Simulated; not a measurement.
# NH3, r2SCAN: a self-consistent calculation at fixed positions

Program: an electronic-structure code (development build), plane waves with its own PAW datasets. The system is an isolated atom, molecule or cluster in a periodic box.

## Input

Lengths are in Å, energies in eV and positions fractional. Keys for the starting density, mixing and convergence are left out.

```yaml
crystal:
  lattice:
    - [9.436337, 0.0, 0.0]
    - [0.0, 9.831566, 0.0]
    - [0.0, 0.0, 10.061399]
  atoms:
    - { symbol: "N", position: [0.522948367, 0.524422387, 0.488413661] }
    - { symbol: H, position: [0.46073567, 0.56936077, 0.57919789] }
    - { symbol: H, position: [0.551324025, 0.43063923, 0.529724539] }
    - { symbol: H, position: [0.448675975, 0.514563976, 0.42080211] }
kpoints:
  mp_grid: { grid: [1, 1, 1], shift: [0.0, 0.0, 0.0] }
magnetization:
  spin_polarized: false
scf:
  occupations: { method: fermi_dirac }
  lower_state_search: "off"
hamiltonian:
  pseudopotentials: { kind: paw }
  xc: r2scan
basis:
  ecutwfc: 500
```

## Result

- Free energy: -433.1840 eV per cell, -108.2960 eV per atom (its zero depends on the PAW datasets)
- Energy extrapolated to zero smearing: -433.1840 eV per cell
- Valence electrons: 8
- k-points at the start of the run: 1
- Spin: not polarised

Electrons near each atom are the smooth valence density's integral over a sphere (radii in Å: N 1.02, H 0.66). The spheres may overlap, only waves up to 11 Å⁻¹ are summed, and the values aren't ionic charges.

| Atom | Electrons |
|---|---|
| N 1 | 5.31 |
| H 2 | 0.74 |
| H 3 | 0.91 |
| H 4 | 1.03 |

Long-wave Fourier components of the smooth valence density, as its integral over the cell times exp(-iG·r), in electrons:

| h k l | d, Å | Re | Im |
|---|---|---|---|
| 0 0 1 | 10.061 | -7.47 | -0.24 |
| 0 1 0 | 9.832 | -7.44 | 0.92 |
| 1 0 0 | 9.436 | -7.45 | 0.61 |
| 0 1 1 | 7.032 | 6.97 | -0.58 |
| 0 1 -1 | 7.032 | 6.96 | -1.10 |
| 1 0 1 | 6.883 | 6.99 | -0.40 |
| 1 0 -1 | 6.883 | 6.95 | -0.84 |
| 1 1 0 | 6.808 | 6.96 | -1.42 |
| 1 -1 0 | 6.808 | 6.92 | 0.30 |
| 1 1 1 | 5.638 | -6.53 | 1.16 |
| 1 1 -1 | 5.638 | -6.49 | 1.55 |
| 1 -1 1 | 5.638 | -6.49 | -0.51 |
| 1 -1 -1 | 5.638 | -6.48 | 0.08 |
| 0 0 2 | 5.031 | 6.13 | 0.43 |

This state isn't known to be the ground state.
